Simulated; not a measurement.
# HoSi2Mn2, PBE: a self-consistent calculation at fixed positions

Program: an electronic-structure code (development build), plane waves with its own PAW datasets. The cell matches entry 1538701 of the Crystallography Open Database, at 1.036 times its volume per atom.

## Input

Lengths are in Å, energies in eV and positions fractional. Keys for the starting density, mixing and convergence are left out.

```yaml
crystal:
  lattice:
    - [0.0, 3.955453, 0.0]
    - [3.955453, 0.0, 0.0]
    - [1.977727, 1.977727, -5.273937]
  atoms:
    - { symbol: Ho, position: [0.0, 0.0, 0.0] }
    - { symbol: Si, position: [0.372, 0.372, 0.256] }
    - { symbol: Si, position: [0.628, 0.628, 0.744] }
    - { symbol: Mn, position: [0.75, 0.25, 0.5] }
    - { symbol: Mn, position: [0.25, 0.75, 0.5] }
kpoints:
  mp_grid: { grid: [5, 5, 4], shift: [0.0, 0.0, 0.5] }
magnetization:
  spin_polarized: false
scf:
  occupations: { method: fermi_dirac }
  lower_state_search: "off"
hamiltonian:
  pseudopotentials: { kind: paw }
  xc: pbe
basis:
  ecutwfc: 420
```

## Result

- Free energy: -20388.4777 eV per cell, -4077.6955 eV per atom (its zero depends on the PAW datasets)
- Energy extrapolated to zero smearing: -20388.0395 eV per cell
- Valence electrons: 59
- k-points at the start of the run: 30
- Spin: not polarised

Electrons near each atom are the smooth valence density's integral over a sphere (radii in Å: Ho 1.40, Si 1.40, Mn 1.40). The spheres may overlap, only waves up to 11 Å⁻¹ are summed, and the values aren't ionic charges.

| Atom | Electrons |
|---|---|
| Ho 1 | 18.92 |
| Si 2 | 3.71 |
| Si 3 | 3.71 |
| Mn 4 | 14.81 |
| Mn 5 | 14.81 |

Long-wave Fourier components of the smooth valence density, as its integral over the cell times exp(-iG·r), in electrons:

| h k l | d, Å | Re | Im |
|---|---|---|---|
| 0 0 1 | 5.274 | -8.90 | 0.00 |
| 0 1 0 | 3.704 | 13.0 | 0.00 |
| 0 1 1 | 3.704 | 13.0 | 0.00 |
| 1 0 0 | 3.704 | 13.0 | 0.00 |
| 1 0 1 | 3.704 | 13.0 | 0.00 |
| 1 1 1 | 2.797 | -5.24 | 0.00 |
| 1 -1 0 | 2.797 | -5.24 | 0.00 |
| 0 0 2 | 2.637 | 29.9 | 0.00 |
| 0 1 2 | 2.628 | 13.4 | 0.00 |
| 0 1 -1 | 2.628 | 13.4 | 0.00 |
| 1 0 2 | 2.628 | 13.4 | 0.00 |
| 1 0 -1 | 2.628 | 13.4 | 0.00 |
| 1 1 0 | 2.471 | 29.7 | 0.00 |
| 1 1 2 | 2.471 | 29.7 | 0.00 |

This state isn't known to be the ground state.
